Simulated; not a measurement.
# O, r2SCANh: a self-consistent calculation at fixed positions

Program: an electronic-structure code (development build), plane waves with its own PAW datasets. The system is an isolated atom, molecule or cluster in a periodic box.

## Input

Lengths are in Å, energies in eV and positions fractional. Keys for the starting density, mixing and convergence are left out.

```yaml
crystal:
  lattice:
    - [10.763861, 0.0, 0.0]
    - [0.0, 11.040662, 0.0]
    - [0.0, 0.0, 10.921202]
  atoms:
    - { symbol: O, position: [0.5, 0.5, 0.5], spin: 2.0 }
kpoints:
  mp_grid: { grid: [1, 1, 1], shift: [0, 0, 0] }
magnetization:
  spin_polarized: true
scf:
  occupations: { method: fermi_dirac }
hamiltonian:
  pseudopotentials: { kind: paw }
  xc: r2scanh
basis:
  ecutwfc: 500
```

## Result

- Free energy: -563.1066 eV per cell, -563.1066 eV per atom (its zero depends on the PAW datasets)
- Valence electrons: 6
- k-points at the start of the run: 1
- Spin: collinear
- Total spin moment of the cell: about 2.0 μB

Electrons near each atom are the smooth valence density's integral over a sphere (radii in Å: O 0.95). The spheres may overlap, only waves up to 11 Å⁻¹ are summed, and the values aren't ionic charges. The spin moments are the program's own, from other spheres that don't overlap.

| Atom | Electrons | Spin moment, μB |
|---|---|---|
| O 1 | 5.04 | 2.00 |

Long-wave Fourier components of the smooth valence density, as its integral over the cell times exp(-iG·r), in electrons:

| h k l | d, Å | Re | Im |
|---|---|---|---|
| 0 1 0 | 11.041 | -5.85 | 0.00 |
| 0 0 1 | 10.921 | -5.80 | 0.00 |
| 1 0 0 | 10.764 | -5.84 | 0.00 |
| 0 1 1 | 7.764 | 5.65 | 0.00 |
| 0 1 -1 | 7.764 | 5.65 | 0.00 |
| 1 1 0 | 7.707 | 5.69 | 0.00 |
| 1 -1 0 | 7.707 | 5.69 | 0.00 |
| 1 0 1 | 7.666 | 5.64 | 0.00 |
| 1 0 -1 | 7.666 | 5.64 | 0.00 |
| 1 1 1 | 6.297 | -5.51 | 0.00 |
| 1 1 -1 | 6.297 | -5.51 | 0.00 |
| 1 -1 1 | 6.297 | -5.51 | 0.00 |
| 1 -1 -1 | 6.297 | -5.51 | 0.00 |
| 0 2 0 | 5.520 | 5.42 | 0.00 |

This state isn't known to be the ground state.
